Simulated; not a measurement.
# Ba2PtF6, r2SCAN: a self-consistent calculation at fixed positions

Program: an electronic-structure code (development build), plane waves with its own PAW datasets. The cell is a known structure type with other elements put in, at an estimated volume. It was generated, and needn't be a real material.

## Input

Lengths are in Å, energies in eV and positions fractional. Keys for the starting density, mixing and convergence are left out.

```yaml
crystal:
  lattice:
    - [0.0, 4.171355, 4.171355]
    - [4.171355, 0.0, 4.171355]
    - [4.171355, 4.171355, 0.0]
  atoms:
    - { symbol: Ba, position: [0.25, 0.25, 0.25] }
    - { symbol: Ba, position: [0.75, 0.75, 0.75] }
    - { symbol: Pt, position: [0.0, 0.0, 0.0] }
    - { symbol: F, position: [0.76, 0.24, 0.24] }
    - { symbol: F, position: [0.24, 0.76, 0.24] }
    - { symbol: F, position: [0.24, 0.76, 0.76] }
    - { symbol: F, position: [0.76, 0.24, 0.76] }
    - { symbol: F, position: [0.24, 0.24, 0.76] }
    - { symbol: F, position: [0.76, 0.76, 0.24] }
kpoints:
  mp_grid: { grid: [4, 4, 4], shift: [0.0, 0.0, 0.0] }
magnetization:
  spin_polarized: false
scf:
  occupations: { method: fermi_dirac }
  lower_state_search: "off"
hamiltonian:
  pseudopotentials: { kind: paw }
  xc: r2scan
basis:
  ecutwfc: 500
```

## Result

- Free energy: -29331.0408 eV per cell, -3259.0045 eV per atom (its zero depends on the PAW datasets)
- Energy extrapolated to zero smearing: -29330.9337 eV per cell
- Valence electrons: 80
- k-points at the start of the run: 8
- Spin: not polarised

Electrons near each atom are the smooth valence density's integral over a sphere (radii in Å: Ba 1.40, Pt 1.40, F 0.96). The spheres may overlap, only waves up to 11 Å⁻¹ are summed, and the values aren't ionic charges.

| Atom | Electrons |
|---|---|
| Ba 1 | 7.28 |
| Ba 2 | 7.28 |
| Pt 3 | 17.63 |
| F 4 | 6.76 |
| F 5 | 6.76 |
| F 6 | 6.76 |
| F 7 | 6.76 |
| F 8 | 6.76 |
| F 9 | 6.76 |

Long-wave Fourier components of the smooth valence density, as its integral over the cell times exp(-iG·r), in electrons:

| h k l | d, Å | Re | Im |
|---|---|---|---|
| 0 0 1 | 4.817 | 16.8 | 0.00 |
| 0 1 0 | 4.817 | 16.8 | 0.00 |
| 1 0 0 | 4.817 | 16.8 | 0.00 |
| 1 1 1 | 4.817 | 16.8 | 0.00 |
| 0 1 1 | 4.171 | 15.6 | 0.00 |
| 1 0 1 | 4.171 | 15.6 | 0.00 |
| 1 1 0 | 4.171 | 15.6 | 0.00 |
| 1 2 1 | 2.950 | 6.61 | 0.00 |
| 2 1 1 | 2.950 | 6.61 | 0.00 |
| 0 1 -1 | 2.950 | 6.61 | 0.00 |
| 1 0 -1 | 2.950 | 6.61 | 0.00 |
| 1 1 2 | 2.950 | 6.61 | 0.00 |
| 1 -1 0 | 2.950 | 6.61 | 0.00 |
| 0 1 2 | 2.515 | 8.47 | 0.00 |

This state isn't known to be the ground state.
